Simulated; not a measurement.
# Ge2Ti2Y3BaFe2O5, a composed functional: a self-consistent calculation at fixed positions

Program: an electronic-structure code (development build), plane waves with its own PAW datasets. The cell is a stack of two films. It was generated, and needn't be a real material.

## Input

Lengths are in Å, energies in eV and positions fractional. Keys for the starting density, mixing and convergence are left out.

```yaml
crystal:
  lattice:
    - [4.052034, 0.002326, 0.024955]
    - [-0.00233, -4.117241, -0.000208]
    - [0.102354, 0.00085, 16.590232]
  atoms:
    - { symbol: Ge, position: [0.742934, 0.39507, 0.281408] }
    - { symbol: Ge, position: [0.206496, 0.938691, 0.066515] }
    - { symbol: Ti, position: [0.704108, 0.951136, 0.412087] }
    - { symbol: Ti, position: [0.205239, 0.403642, 0.411006] }
    - { symbol: "Y", position: [0.698697, 0.453507, 0.094664] }
    - { symbol: "Y", position: [0.222433, 0.926344, 0.25249] }
    - { symbol: "Y", position: [0.850706, 0.231755, 0.804307] }
    - { symbol: Ba, position: [0.876997, 0.25809, 0.582446] }
    - { symbol: Fe, position: [0.363435, 0.746082, 0.69689] }
    - { symbol: Fe, position: [0.38459, 0.718905, 0.906842] }
    - { symbol: O, position: [0.376096, 0.75524, 0.571981] }
    - { symbol: O, position: [0.847177, 0.708745, 0.723277] }
    - { symbol: O, position: [0.855957, 0.762671, 0.880744] }
    - { symbol: O, position: [0.366509, 0.235386, 0.714061] }
    - { symbol: O, position: [0.359643, 0.303398, 0.891014] }
kpoints:
  mp_grid: { grid: [5, 5, 1], shift: [0.0, 0.5, 0.0] }
magnetization:
  spin_polarized: false
scf:
  occupations: { method: gaussian, width: 0.0409 }
  lower_state_search: "off"
hamiltonian:
  pseudopotentials: { kind: paw }
  xc: { exchange: r2scan, correlation: pbe }
basis:
  ecutwfc: 500
```

## Result

- Free energy: -42972.0406 eV per cell, -2864.8027 eV per atom (its zero depends on the PAW datasets)
- Energy extrapolated to zero smearing: -42972.0335 eV per cell
- Valence electrons: 157
- k-points at the start of the run: 13
- Spin: not polarised

Electrons near each atom are the smooth valence density's integral over a sphere (radii in Å: Ge 1.40, Ti 1.40, Y 1.40, Ba 1.40, Fe 1.40, O 0.95). The spheres may overlap, only waves up to 11 Å⁻¹ are summed, and the values aren't ionic charges.

| Atom | Electrons |
|---|---|
| Ge 1 | 13.12 |
| Ge 2 | 12.97 |
| Ti 3 | 10.66 |
| Ti 4 | 10.66 |
| Y 5 | 8.76 |
| Y 6 | 8.84 |
| Y 7 | 8.72 |
| Ba 8 | 7.38 |
| Fe 9 | 15.62 |
| Fe 10 | 15.96 |
| O 11 | 5.55 |
| O 12 | 5.67 |
| O 13 | 5.66 |
| O 14 | 5.67 |
| O 15 | 5.69 |

Long-wave Fourier components of the smooth valence density, as its integral over the cell times exp(-iG·r), in electrons:

| h k l | d, Å | Re | Im |
|---|---|---|---|
| 0 0 1 | 16.589 | 3.12 | 12.4 |
| 0 0 2 | 8.295 | -14.4 | 12.3 |
| 0 0 3 | 5.530 | 12.6 | -6.99 |
| 0 0 4 | 4.147 | -13.6 | 5.06 |
| 0 1 0 | 4.117 | -1.91 | 15.0 |
| 1 0 0 | 4.052 | -13.1 | -12.3 |
| 0 1 -1 | 3.996 | 19.4 | 11.1 |
| 0 1 1 | 3.996 | -15.0 | 8.53 |
| 1 0 1 | 3.947 | 8.64 | -18.8 |
| 1 0 -1 | 3.925 | -13.8 | 1.84 |
| 0 1 -2 | 3.688 | 1.08 | 10.8 |
| 0 1 2 | 3.688 | 11.8 | -2.04 |
| 1 0 2 | 3.659 | -8.28 | -10.8 |
| 1 0 -2 | 3.623 | 7.68 | -8.63 |

This state isn't known to be the ground state.
